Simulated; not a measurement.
# Mn2Sb2S4Br2, a composed functional: a self-consistent calculation at fixed positions

Program: an electronic-structure code (development build), plane waves with its own PAW datasets. The cell matches entry 1528449 of the Crystallography Open Database, at 1.003 times its volume per atom.

## Input

Lengths are in Å, energies in eV and positions fractional. Keys for the starting density, mixing and convergence are left out.

```yaml
crystal:
  lattice:
    - [0.0, 3.855043, 0.0]
    - [6.341315, -1.927521, 0.0]
    - [0.16746, 0.0, -9.59385]
  atoms:
    - { symbol: Mn, position: [0.0, 0.0, 0.5] }
    - { symbol: Sb, position: [0.291, 0.582, 0.8094] }
    - { symbol: Sb, position: [0.709, 0.418, 0.1906] }
    - { symbol: S, position: [0.924, 0.848, 0.757] }
    - { symbol: S, position: [0.076, 0.152, 0.243] }
    - { symbol: Br, position: [0.366, 0.732, 0.4299] }
    - { symbol: Br, position: [0.634, 0.268, 0.5701] }
    - { symbol: S, position: [0.36, 0.72, 0.04884] }
    - { symbol: S, position: [0.64, 0.28, 0.95116] }
    - { symbol: Mn, position: [0.0, 0.0, 0.0] }
kpoints:
  mp_grid: { grid: [5, 3, 2], shift: [0.0, 0.5, 0.5] }
magnetization:
  spin_polarized: false
scf:
  occupations: { method: gaussian, width: 0.0956 }
  lower_state_search: "off"
hamiltonian:
  pseudopotentials: { kind: paw }
  xc: { exchange: slater, correlation: none }
basis:
  ecutwfc: 420
```

## Result

- Free energy: -28529.5837 eV per cell, -2852.9584 eV per atom (its zero depends on the PAW datasets)
- Energy extrapolated to zero smearing: -28529.5255 eV per cell
- Valence electrons: 98
- k-points at the start of the run: 15
- Spin: not polarised

Electrons near each atom are the smooth valence density's integral over a sphere (radii in Å: Mn 1.40, Sb 1.40, S 1.32, Br 1.40). The spheres may overlap, only waves up to 11 Å⁻¹ are summed, and the values aren't ionic charges.

| Atom | Electrons |
|---|---|
| Mn 1 | 14.05 |
| Sb 2 | 12.96 |
| Sb 3 | 12.96 |
| S 4 | 5.20 |
| S 5 | 5.20 |
| Br 6 | 5.95 |
| Br 7 | 5.95 |
| S 8 | 5.20 |
| S 9 | 5.20 |
| Mn 10 | 14.10 |

Long-wave Fourier components of the smooth valence density, as its integral over the cell times exp(-iG·r), in electrons:

| h k l | d, Å | Re | Im |
|---|---|---|---|
| 0 0 1 | 9.594 | 9.59 | 0.00 |
| 0 1 0 | 6.340 | 7.36 | 0.00 |
| 0 1 1 | 5.333 | -19.4 | 0.00 |
| 0 1 -1 | 5.248 | 3.37 | 0.00 |
| 0 0 2 | 4.797 | 13.0 | 0.00 |
| 0 1 2 | 3.858 | 21.4 | 0.00 |
| 0 1 -2 | 3.794 | 40.3 | 0.00 |
| 1 0 0 | 3.688 | 14.5 | 0.00 |
| 1 -1 0 | 3.688 | 14.5 | 0.00 |
| 1 0 1 | 3.449 | 9.85 | 0.00 |
| 1 -1 -1 | 3.449 | 9.85 | 0.00 |
| 1 -1 1 | 3.437 | -12.0 | 0.00 |
| 1 0 -1 | 3.437 | -12.0 | 0.00 |
| 0 0 3 | 3.198 | -15.4 | 0.00 |

This state isn't known to be the ground state.
